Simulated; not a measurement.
# Bi4Sm2Au2, PBE +U: a self-consistent calculation at fixed positions

Program: an electronic-structure code (development build), plane waves with its own PAW datasets. The cell is a crystal's, with a point defect. It was generated, and needn't be a real material.

## Input

Lengths are in Å, energies in eV and positions fractional. Keys for the starting density, mixing and convergence are left out.

```yaml
crystal:
  lattice:
    - [4.547272, 0.006543, 0.03846]
    - [0.006543, 4.551104, 0.008988]
    - [0.081512, 0.019048, 10.039371]
  atoms:
    - { symbol: Bi, position: [0.252401, 0.259883, 0.824826] }
    - { symbol: Bi, position: [0.828385, 0.75684, 0.163672] }
    - { symbol: Sm, position: [0.777959, 0.78031, 0.737907] }
    - { symbol: Sm, position: [0.214285, 0.254706, 0.217359] }
    - { symbol: Bi, position: [0.769749, 0.251762, 0.50377] }
    - { symbol: Au, position: [0.219667, 0.752313, 0.511941] }
    - { symbol: Bi, position: [0.744345, 0.287362, 0.992028] }
    - { symbol: Au, position: [0.281443, 0.726243, 0.9927] }
kpoints:
  mp_grid: { grid: [4, 4, 2], shift: [0.0, 0.5, 0.0] }
magnetization:
  spin_polarized: true
scf:
  occupations: { method: fermi_dirac, width: 0.0128 }
hamiltonian:
  pseudopotentials: { kind: paw }
  xc: pbe
  hubbard: { projectors: atomic, sites: [{ species: Sm, l: f, u_eff: 5.46 }] }
basis:
  ecutwfc: 420
```

## Result

- Free energy: -92372.3126 eV per cell, -11546.5391 eV per atom (its zero depends on the PAW datasets)
- Energy extrapolated to zero smearing: -92372.3119 eV per cell
- Valence electrons: 130
- k-points at the start of the run: 16
- Spin: collinear
- Total spin moment of the cell: about 12.2 μB

Electrons near each atom are the smooth valence density's integral over a sphere (radii in Å: Bi 1.40, Sm 1.40, Au 1.40). The spheres may overlap, only waves up to 11 Å⁻¹ are summed, and the values aren't ionic charges. The spin moments are the program's own, from other spheres that don't overlap.

| Atom | Electrons | Spin moment, μB |
|---|---|---|
| Bi 1 | 13.08 | -0.01 |
| Bi 2 | 13.16 | 0.00 |
| Sm 3 | 13.90 | 5.85 |
| Sm 4 | 13.96 | 5.84 |
| Bi 5 | 12.82 | -0.02 |
| Au 6 | 17.74 | 0.00 |
| Bi 7 | 13.15 | 0.01 |
| Au 8 | 18.07 | -0.01 |

Long-wave Fourier components of the smooth valence density, as the integral over the cell of the density times exp(-iG·r), in electrons:

| h k l | d, Å | Re | Im |
|---|---|---|---|
| 0 0 1 | 10.038 | 15.4 | 3.98 |
| 0 0 2 | 5.019 | 18.6 | -8.15 |
| 0 1 0 | 4.551 | -3.03 | 8.33 |
| 1 0 0 | 4.547 | 10.7 | -9.06 |
| 1 0 1 | 4.168 | -8.10 | -7.91 |
| 0 1 1 | 4.151 | -9.82 | -1.00 |
| 0 1 -1 | 4.139 | -0.11 | -3.59 |
| 1 0 -1 | 4.116 | -0.80 | 1.74 |
| 1 0 2 | 3.398 | 5.58 | -12.5 |
| 0 1 2 | 3.378 | 8.45 | 7.22 |
| 0 1 -2 | 3.365 | -18.9 | 9.91 |
| 0 0 3 | 3.346 | -20.9 | 3.10 |
| 1 0 -2 | 3.342 | -15.2 | -1.16 |
| 1 1 0 | 3.221 | 7.63 | 5.30 |

This state isn't known to be the ground state. An open f shell has many self-consistent states, and a run often ends in a higher one.
